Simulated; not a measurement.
# TiP, LDA +U: a self-consistent calculation at fixed positions

Program: an electronic-structure code (development build), plane waves with its own PAW datasets. The cell is a known structure type with other elements put in, at an estimated volume. It was generated, and needn't be a real material.

## Input

Lengths are in Å, energies in eV and positions fractional. Keys for the starting density, mixing and convergence are left out.

```yaml
crystal:
  lattice:
    - [0.0, 2.56591438, 2.56591438]
    - [2.56591438, 0.0, 2.56591438]
    - [2.56591438, 2.56591438, 0.0]
  atoms:
    - { symbol: Ti, position: [0.0, 0.0, 0.0], spin: 1.0 }
    - { symbol: P, position: [0.5, 0.5, 0.5] }
kpoints:
  mp_grid: { grid: [6, 6, 6], shift: [0.0, 0.0, 0.0] }
magnetization:
  spin_polarized: true
scf:
  occupations: { method: fermi_dirac }
hamiltonian:
  pseudopotentials: { kind: paw }
  xc: lda
  hubbard:
    projectors: all-electron-ortho-atomic
    sites: [{ species: Ti, l: d, u_eff: 4.87 }]
basis:
  ecutwfc: 420
```

## Result

- Free energy: -3174.0721 eV per cell, -1587.0360 eV per atom (its zero depends on the PAW datasets)
- Energy extrapolated to zero smearing: -3174.0681 eV per cell
- Valence electrons: 17
- k-points at the start of the run: 112 (the crystal's symmetry wasn't imposed)
- Spin: collinear
- Total spin moment of the cell: about 1.0 μB

Electrons near each atom are the smooth valence density's integral over a sphere (radii in Å: Ti 1.40, P 1.39). The spheres may overlap, only waves up to 11 Å⁻¹ are summed, and the values aren't ionic charges. The spin moments are the program's own, from other spheres that don't overlap.

| Atom | Electrons | Spin moment, μB |
|---|---|---|
| Ti 1 | 10.86 | 0.87 |
| P 2 | 4.80 | -0.06 |

Eigenvalues of the Hubbard occupation matrices (spin up; spin down):

- Ti 1 3d: 0.10 0.10 0.36 0.36 0.95; 0.07 0.09 0.09 0.27 0.27

Long-wave Fourier components of the smooth valence density, as the integral over the cell of the density times exp(-iG·r), in electrons:

| h k l | d, Å | Re | Im |
|---|---|---|---|
| 0 0 1 | 2.963 | 5.38 | 0.00 |
| 0 1 0 | 2.963 | 5.27 | 0.00 |
| 1 0 0 | 2.963 | 5.38 | 0.00 |
| 1 1 1 | 2.963 | 5.38 | 0.00 |
| 0 1 1 | 2.566 | 7.54 | 0.00 |
| 1 0 1 | 2.566 | 7.54 | 0.00 |
| 1 1 0 | 2.566 | 7.54 | 0.00 |
| 0 1 -1 | 1.814 | 4.17 | 0.00 |
| 1 0 -1 | 1.814 | 4.41 | 0.00 |
| 1 1 2 | 1.814 | 4.41 | 0.00 |
| 1 2 1 | 1.814 | 4.17 | 0.00 |
| 1 -1 0 | 1.814 | 4.17 | 0.00 |
| 2 1 1 | 1.814 | 4.41 | 0.00 |
| 0 1 2 | 1.547 | 3.53 | 0.00 |

This state isn't known to be the ground state.
